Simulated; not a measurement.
# Sb2Ti2Na2, r2SCAN with spin-orbit coupling: a self-consistent calculation at fixed positions

Program: an electronic-structure code (development build), plane waves with its own PAW datasets. The cell is a known structure type with other elements put in, then strained and with its atoms displaced. It was generated, and needn't be a real material.

## Input

Lengths are in Å, energies in eV and positions fractional. Keys for the starting density, mixing and convergence are left out.

```yaml
crystal:
  lattice:
    - [4.429873, -0.054966, 0.053434]
    - [-2.262539, 3.815267, -0.021744]
    - [0.120174, 0.012913, 9.810239]
  atoms:
    - { symbol: Sb, position: [0.324486, 0.648369, 0.24004] }
    - { symbol: Sb, position: [0.679382, 0.381654, 0.756557] }
    - { symbol: Ti, position: [0.28855, 0.627245, 0.740709], spin: 1, spin_axis: [0.01225, 0.00132, 0.99992] }
    - { symbol: Ti, position: [0.626273, 0.323874, 0.259717], spin: -1, spin_axis: [0.01225, 0.00132, 0.99992] }
    - { symbol: Na, position: [0.982258, 0.026162, 0.999634] }
    - { symbol: Na, position: [0.997983, 0.001526, 0.497935] }
kpoints:
  mp_grid: { grid: [5, 5, 2], shift: [0.0, 0.5, 0.0] }
magnetization:
  noncollinear: true
  spin_orbit: true
scf:
  occupations: { method: fermi_dirac, width: 0.0145 }
hamiltonian:
  pseudopotentials: { kind: paw_fr }
  xc: r2scan
basis:
  ecutwfc: 500
```

## Result

- Free energy: -20959.7261 eV per cell, -3493.2877 eV per atom (its zero depends on the PAW datasets)
- Energy extrapolated to zero smearing: -20959.7253 eV per cell
- Valence electrons: 72
- k-points at the start of the run: 50
- Spin: spinor wavefunctions
- Total spin moment of the cell: about (0.0, 0.0, 0.1) μB

Electrons near each atom are the smooth valence density's integral over a sphere (radii in Å: Sb 1.40, Ti 1.40, Na 1.40). The spheres may overlap, only waves up to 11 Å⁻¹ are summed, and the values aren't ionic charges. The spin moments are the program's own, under a smooth weight round each atom that overlaps its neighbours', so an atom can show some of a neighbour's spin and they needn't add up to the total.

| Atom | Electrons | Spin moment (x, y, z), μB |
|---|---|---|
| Sb 1 | 13.49 | 0.00, 0.00, 0.02 |
| Sb 2 | 13.53 | 0.00, 0.00, -0.02 |
| Ti 3 | 11.05 | 0.02, 0.00, 1.25 |
| Ti 4 | 10.97 | -0.01, 0.00, -1.25 |
| Na 5 | 8.20 | 0.00, 0.00, 0.01 |
| Na 6 | 8.22 | 0.00, 0.00, 0.00 |

Long-wave Fourier components of the smooth valence density, as its integral over the cell times exp(-iG·r), in electrons:

| h k l | d, Å | Re | Im |
|---|---|---|---|
| 0 0 1 | 9.808 | 0.12 | -0.06 |
| 0 0 2 | 4.904 | -27.8 | -0.24 |
| 1 -1 0 | 3.865 | -1.06 | 0.64 |
| 0 1 0 | 3.787 | -9.66 | -1.46 |
| 1 0 0 | 3.781 | -2.87 | -1.27 |
| 1 -1 1 | 3.620 | 3.94 | 1.76 |
| 1 -1 -1 | 3.572 | -4.40 | 2.25 |
| 1 0 1 | 3.555 | -4.48 | 4.64 |
| 0 1 1 | 3.536 | 1.66 | -4.39 |
| 0 1 -1 | 3.529 | -2.09 | 2.85 |
| 1 0 -1 | 3.502 | 4.36 | -3.34 |
| 0 0 3 | 3.269 | -0.23 | -0.24 |
| 1 -1 2 | 3.065 | 29.4 | 3.92 |
| 1 0 2 | 3.027 | 24.9 | 2.59 |

This state isn't known to be the ground state.
